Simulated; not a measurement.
# Pd3Ti3Ge2, PBE: a self-consistent calculation at fixed positions

Program: an electronic-structure code (development build), plane waves with its own PAW datasets. The cell is a crystal's, with a point defect. It was generated, and needn't be a real material.

## Input

Lengths are in Å, energies in eV and positions fractional. Keys for the starting density, mixing and convergence are left out.

```yaml
crystal:
  lattice:
    - [6.59651, -0.061048, 0.0538]
    - [-3.351124, 5.742884, -0.072694]
    - [0.030145, -0.029629, 3.684995]
  atoms:
    - { symbol: Pd, position: [0.249536, 0.987257, 0.475989] }
    - { symbol: Pd, position: [0.735221, 0.743994, 0.497757] }
    - { symbol: Pd, position: [0.048595, 0.266509, 0.441009] }
    - { symbol: Ti, position: [0.594469, 0.04022, 0.988886] }
    - { symbol: Ti, position: [0.385052, 0.386144, 0.993631] }
    - { symbol: Ti, position: [0.991616, 0.575843, 0.994443] }
    - { symbol: Ge, position: [0.656232, 0.331235, 0.533633] }
    - { symbol: Ge, position: [0.029511, 0.039013, 0.962534] }
kpoints:
  mp_grid: { grid: [3, 3, 5], shift: [0.5, 0.5, 0.0] }
magnetization:
  spin_polarized: false
scf:
  occupations: { method: fermi_dirac }
  lower_state_search: "off"
hamiltonian:
  pseudopotentials: { kind: paw }
  xc: pbe
basis:
  ecutwfc: 420
```

## Result

- Free energy: -37008.9526 eV per cell, -4626.1191 eV per atom (its zero depends on the PAW datasets)
- Energy extrapolated to zero smearing: -37008.7847 eV per cell
- Valence electrons: 118
- k-points at the start of the run: 23
- Spin: not polarised

Electrons near each atom are the smooth valence density's integral over a sphere (radii in Å: Pd 1.40, Ti 1.40, Ge 1.40). The spheres may overlap, only waves up to 11 Å⁻¹ are summed, and the values aren't ionic charges.

| Atom | Electrons |
|---|---|
| Pd 1 | 17.53 |
| Pd 2 | 17.30 |
| Pd 3 | 17.61 |
| Ti 4 | 10.74 |
| Ti 5 | 10.99 |
| Ti 6 | 10.63 |
| Ge 7 | 13.43 |
| Ge 8 | 13.71 |

Long-wave Fourier components of the smooth valence density, as its integral over the cell times exp(-iG·r), in electrons:

| h k l | d, Å | Re | Im |
|---|---|---|---|
| 1 -1 0 | 5.757 | 16.3 | -11.4 |
| 0 1 0 | 5.711 | 12.6 | -17.1 |
| 1 0 0 | 5.667 | 13.0 | 2.69 |
| 0 0 1 | 3.684 | -14.1 | -1.06 |
| 1 -2 0 | 3.324 | -3.78 | -7.90 |
| 2 -1 0 | 3.297 | 4.44 | 8.36 |
| 1 1 0 | 3.272 | -8.06 | -12.2 |
| 1 -1 1 | 3.135 | -1.04 | 8.15 |
| 0 1 -1 | 3.119 | 0.27 | 0.78 |
| 1 0 1 | 3.097 | -3.38 | -10.2 |
| 1 0 -1 | 3.080 | 5.38 | -3.37 |
| 0 1 1 | 3.074 | -2.49 | 0.66 |
| 1 -1 -1 | 3.073 | -9.25 | 7.93 |
| 2 -2 0 | 2.879 | 9.49 | 18.0 |

This state isn't known to be the ground state.
